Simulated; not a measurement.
# W2Al2O2C, PBE: a self-consistent calculation at fixed positions

Program: an electronic-structure code (development build), plane waves with its own PAW datasets. The cell is a crystal's, with a point defect. It was generated, and needn't be a real material.

## Input

Lengths are in Å, energies in eV and positions fractional. Keys for the starting density, mixing and convergence are left out.

```yaml
crystal:
  lattice:
    - [1.605316, 2.766606, 0.008631]
    - [-1.590417, 2.758005, 0.000627]
    - [0.019681, -1.825078, 9.875713]
  atoms:
    - { symbol: W, position: [0.997661, 0.002165, 0.001513] }
    - { symbol: W, position: [0.497885, 0.512923, 0.508185] }
    - { symbol: Al, position: [0.738106, 0.728972, 0.215703] }
    - { symbol: Al, position: [0.288798, 0.240718, 0.780783] }
    - { symbol: O, position: [0.202007, 0.215846, 0.606503] }
    - { symbol: O, position: [0.804994, 0.832405, 0.399396] }
    - { symbol: C, position: [0.381523, 0.392313, 0.143414] }
kpoints:
  mp_grid: { grid: [6, 7, 2], shift: [0.0, 0.5, 0.5] }
magnetization:
  spin_polarized: false
scf:
  occupations: { method: cold, width: 0.0293 }
  lower_state_search: "off"
hamiltonian:
  pseudopotentials: { kind: paw }
  xc: pbe
basis:
  ecutwfc: 420
```

## Result

- Free energy: -23228.9722 eV per cell, -3318.4246 eV per atom (its zero depends on the PAW datasets)
- Energy extrapolated to zero smearing: -23228.9720 eV per cell
- Valence electrons: 50
- k-points at the start of the run: 42
- Spin: not polarised

Electrons near each atom are the smooth valence density's integral over a sphere (radii in Å: W 1.40, Al 1.40, O 0.95, C 1.06). The spheres may overlap, only waves up to 11 Å⁻¹ are summed, and the values aren't ionic charges.

| Atom | Electrons |
|---|---|
| W 1 | 12.35 |
| W 2 | 12.75 |
| Al 3 | 3.36 |
| Al 4 | 2.72 |
| O 5 | 5.91 |
| O 6 | 5.83 |
| C 7 | 4.04 |

Long-wave Fourier components of the smooth valence density, as its integral over the cell times exp(-iG·r), in electrons:

| h k l | d, Å | Re | Im |
|---|---|---|---|
| 0 0 1 | 9.879 | -5.75 | -2.25 |
| 0 0 2 | 4.939 | 20.6 | -4.68 |
| 0 0 3 | 3.293 | 0.24 | -0.24 |
| 1 0 0 | 2.762 | 0.77 | -1.47 |
| 1 1 -1 | 2.749 | 0.22 | 1.44 |
| 0 1 0 | 2.747 | 1.07 | -1.31 |
| 1 0 -1 | 2.722 | 5.78 | -1.53 |
| 1 1 0 | 2.717 | 6.50 | 2.84 |
| 0 1 -1 | 2.714 | 5.48 | -1.53 |
| 1 0 1 | 2.602 | 13.2 | 0.08 |
| 1 1 -2 | 2.585 | 13.7 | -0.36 |
| 0 1 1 | 2.584 | 12.7 | -0.75 |
| 1 1 1 | 2.507 | 9.14 | 0.07 |
| 1 0 -2 | 2.506 | 9.22 | -1.42 |

This state isn't known to be the ground state.
